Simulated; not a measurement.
# Cu2Cr4O8, PBE: a self-consistent calculation at fixed positions

Program: an electronic-structure code (development build), plane waves with its own PAW datasets. The cell is disordered. It was generated, and needn't be a real material.

## Input

Lengths are in Å, energies in eV and positions fractional. Keys for the starting density, mixing and convergence are left out.

```yaml
crystal:
  lattice:
    - [4.646291, -1.233215, -0.259836]
    - [-0.254139, 6.036724, 0.013753]
    - [-0.758701, -0.004782, 5.834195]
  atoms:
    - { symbol: Cu, position: [0.180934, 0.327725, 0.208013] }
    - { symbol: Cu, position: [0.459838, 0.041223, 0.877396] }
    - { symbol: Cr, position: [0.743211, 0.398782, 0.39134] }
    - { symbol: Cr, position: [0.139316, 0.938553, 0.441706] }
    - { symbol: Cr, position: [0.001575, 0.211546, 0.757473] }
    - { symbol: Cr, position: [0.920583, 0.706865, 0.802885] }
    - { symbol: O, position: [0.218102, 0.591523, 0.549863] }
    - { symbol: O, position: [0.304583, 0.561204, 0.925044] }
    - { symbol: O, position: [0.606359, 0.930108, 0.572339] }
    - { symbol: O, position: [0.775412, 0.385769, 0.005938] }
    - { symbol: O, position: [0.663066, 0.684553, 0.093259] }
    - { symbol: O, position: [0.573, 0.708875, 0.368521] }
    - { symbol: O, position: [0.83835, 0.988289, 0.116887] }
    - { symbol: O, position: [0.039684, 0.642818, 0.17988] }
kpoints:
  mp_grid: { grid: [4, 3, 3], shift: [0.5, 0.5, 0.0] }
magnetization:
  spin_polarized: false
scf:
  occupations: { method: fermi_dirac }
  lower_state_search: "off"
hamiltonian:
  pseudopotentials: { kind: paw }
  xc: pbe
basis:
  ecutwfc: 420
```

## Result

- Free energy: -31270.9761 eV per cell, -2233.6411 eV per atom (its zero depends on the PAW datasets)
- Energy extrapolated to zero smearing: -31270.6447 eV per cell
- Valence electrons: 142
- k-points at the start of the run: 18
- Spin: not polarised

Electrons near each atom are the smooth valence density's integral over a sphere (radii in Å: Cu 1.40, Cr 1.40, O 0.95). The spheres may overlap, only waves up to 11 Å⁻¹ are summed, and the values aren't ionic charges.

| Atom | Electrons |
|---|---|
| Cu 1 | 18.48 |
| Cu 2 | 18.35 |
| Cr 3 | 12.98 |
| Cr 4 | 12.97 |
| Cr 5 | 12.98 |
| Cr 6 | 12.93 |
| O 7 | 5.38 |
| O 8 | 5.42 |
| O 9 | 5.45 |
| O 10 | 5.48 |
| O 11 | 5.39 |
| O 12 | 5.39 |
| O 13 | 5.45 |
| O 14 | 5.47 |

Long-wave Fourier components of the smooth valence density, as its integral over the cell times exp(-iG·r), in electrons:

| h k l | d, Å | Re | Im |
|---|---|---|---|
| 0 0 1 | 5.783 | 8.13 | -2.19 |
| 0 1 0 | 5.763 | -0.56 | -3.94 |
| 1 0 0 | 4.519 | 15.6 | -3.31 |
| 1 -1 0 | 4.225 | -4.70 | 0.75 |
| 0 1 -1 | 4.186 | 5.16 | -26.7 |
| 0 1 1 | 3.986 | -6.31 | 13.9 |
| 1 0 -1 | 3.929 | -1.16 | 5.05 |
| 1 -1 -1 | 3.657 | -7.19 | 21.2 |
| 1 0 1 | 3.280 | -8.86 | -2.33 |
| 1 -1 1 | 3.209 | 4.32 | -11.7 |
| 1 1 0 | 3.129 | -19.9 | -8.64 |
| 1 1 -1 | 2.949 | -16.9 | 14.9 |
| 0 0 2 | 2.891 | -7.71 | 18.5 |
| 0 2 0 | 2.882 | 2.78 | 2.80 |

This state isn't known to be the ground state.
